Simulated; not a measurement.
# Ir2H8Li6, r2SCAN: a self-consistent calculation at fixed positions

Program: an electronic-structure code (development build), plane waves with its own PAW datasets. The cell is a known structure type with other elements put in, then strained and with its atoms displaced. It was generated, and needn't be a real material.

## Input

Lengths are in Å, energies in eV and positions fractional. Keys for the starting density, mixing and convergence are left out.

```yaml
crystal:
  lattice:
    - [4.982008, -0.011655, 0.003063]
    - [-0.013364, 5.801989, 0.004462]
    - [-1.704367, 0.00765, 4.871257]
  atoms:
    - { symbol: Ir, position: [0.245514, 0.862314, 0.001618] }
    - { symbol: Ir, position: [0.760728, 0.142785, 0.001231] }
    - { symbol: H, position: [0.016307, 0.62278, 0.737485] }
    - { symbol: H, position: [0.486905, 0.634365, 0.260272] }
    - { symbol: H, position: [0.989631, 0.366291, 0.254916] }
    - { symbol: H, position: [0.524754, 0.366724, 0.750745] }
    - { symbol: H, position: [0.493112, 0.116554, 0.230314] }
    - { symbol: H, position: [0.999762, 0.115305, 0.771682] }
    - { symbol: H, position: [0.503758, 0.893304, 0.772217] }
    - { symbol: H, position: [0.99875, 0.894165, 0.227836] }
    - { symbol: Li, position: [0.752361, 0.582653, 0.008898] }
    - { symbol: Li, position: [0.245872, 0.421549, 0.002929] }
    - { symbol: Li, position: [0.743713, 0.820691, 0.490721] }
    - { symbol: Li, position: [0.24039, 0.186188, 0.486818] }
    - { symbol: Li, position: [0.759861, 0.461192, 0.502603] }
    - { symbol: Li, position: [0.245766, 0.547729, 0.492618] }
kpoints:
  mp_grid: { grid: [4, 3, 4], shift: [0.0, 0.0, 0.0] }
magnetization:
  spin_polarized: false
scf:
  occupations: { method: tetrahedron }
  lower_state_search: "off"
hamiltonian:
  pseudopotentials: { kind: paw }
  xc: r2scan
basis:
  ecutwfc: 500
```

## Result

- Free energy: -25257.8880 eV per cell, -1578.6180 eV per atom (its zero depends on the PAW datasets)
- Valence electrons: 60
- k-points at the start of the run: 26
- Spin: not polarised

Electrons near each atom are the smooth valence density's integral over a sphere (radii in Å: Ir 1.40, H 0.66, Li 1.40). The spheres may overlap, only waves up to 11 Å⁻¹ are summed, and the values aren't ionic charges.

| Atom | Electrons |
|---|---|
| Ir 1 | 15.87 |
| Ir 2 | 15.90 |
| H 3 | 0.67 |
| H 4 | 0.68 |
| H 5 | 0.69 |
| H 6 | 0.67 |
| H 7 | 0.60 |
| H 8 | 0.61 |
| H 9 | 0.60 |
| H 10 | 0.62 |
| Li 11 | 2.96 |
| Li 12 | 2.97 |
| Li 13 | 2.83 |
| Li 14 | 2.85 |
| Li 15 | 3.01 |
| Li 16 | 2.96 |

Long-wave Fourier components of the smooth valence density, as its integral over the cell times exp(-iG·r), in electrons:

| h k l | d, Å | Re | Im |
|---|---|---|---|
| 0 1 0 | 5.802 | 11.8 | -0.27 |
| 0 0 1 | 4.872 | 23.3 | -0.83 |
| 1 0 0 | 4.704 | 1.66 | 0.00 |
| 1 0 -1 | 4.133 | 1.30 | -0.03 |
| 0 1 1 | 3.734 | 14.3 | -0.45 |
| 0 1 -1 | 3.728 | 14.1 | -0.23 |
| 1 -1 0 | 3.661 | -13.4 | 0.39 |
| 1 1 0 | 3.647 | 14.2 | -0.89 |
| 1 -1 -1 | 3.373 | -17.3 | 0.17 |
| 1 1 -1 | 3.358 | 18.8 | -0.59 |
| 1 0 1 | 2.935 | 0.58 | -0.03 |
| 0 2 0 | 2.901 | -0.80 | -0.04 |
| 1 -1 1 | 2.620 | -12.6 | -0.44 |
| 1 1 1 | 2.617 | 13.9 | -0.23 |

This state isn't known to be the ground state.
